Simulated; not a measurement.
# GaMn3N, r2SCAN: a self-consistent calculation at fixed positions

Program: an electronic-structure code (development build), plane waves with its own PAW datasets. The cell matches entry 1009074 of the Crystallography Open Database, at 1.025 times its volume per atom.

## Input

Lengths are in Å, energies in eV and positions fractional. Keys for the starting density, mixing and convergence are left out.

```yaml
crystal:
  lattice:
    - [3.929787, 0.0, 0.0]
    - [0.0, 3.929787, 0.0]
    - [0.0, 0.0, 3.929787]
  atoms:
    - { symbol: Ga, position: [0.0, 0.0, 0.0] }
    - { symbol: Mn, position: [0.0, 0.5, 0.5] }
    - { symbol: Mn, position: [0.5, 0.0, 0.5] }
    - { symbol: Mn, position: [0.5, 0.5, 0.0] }
    - { symbol: "N", position: [0.5, 0.5, 0.5] }
kpoints:
  mp_grid: { grid: [5, 5, 5], shift: [0.0, 0.0, 0.0] }
magnetization:
  spin_polarized: false
scf:
  occupations: { method: tetrahedron }
  lower_state_search: "off"
hamiltonian:
  pseudopotentials: { kind: paw }
  xc: r2scan
basis:
  ecutwfc: 500
```

## Result

- Free energy: -15885.8837 eV per cell, -3177.1767 eV per atom (its zero depends on the PAW datasets)
- Valence electrons: 63
- k-points at the start of the run: 10
- Spin: not polarised

Electrons near each atom are the smooth valence density's integral over a sphere (radii in Å: Ga 1.40, Mn 1.40, N 1.02). The spheres may overlap, only waves up to 11 Å⁻¹ are summed, and the values aren't ionic charges.

| Atom | Electrons |
|---|---|
| Ga 1 | 12.07 |
| Mn 2 | 14.88 |
| Mn 3 | 14.88 |
| Mn 4 | 14.88 |
| N 5 | 5.15 |

Long-wave Fourier components of the smooth valence density, as its integral over the cell times exp(-iG·r), in electrons:

| h k l | d, Å | Re | Im |
|---|---|---|---|
| 0 0 1 | 3.930 | -5.51 | 0.00 |
| 0 1 0 | 3.930 | -5.51 | 0.00 |
| 1 0 0 | 3.930 | -5.51 | 0.00 |
| 0 1 1 | 2.779 | 1.86 | 0.00 |
| 0 1 -1 | 2.779 | 1.86 | 0.00 |
| 1 0 1 | 2.779 | 1.86 | 0.00 |
| 1 0 -1 | 2.779 | 1.86 | 0.00 |
| 1 1 0 | 2.779 | 1.86 | 0.00 |
| 1 -1 0 | 2.779 | 1.86 | 0.00 |
| 1 1 1 | 2.269 | 30.3 | 0.00 |
| 1 1 -1 | 2.269 | 30.3 | 0.00 |
| 1 -1 1 | 2.269 | 30.3 | 0.00 |
| 1 -1 -1 | 2.269 | 30.3 | 0.00 |
| 0 0 2 | 1.965 | 30.9 | 0.00 |

This state isn't known to be the ground state.
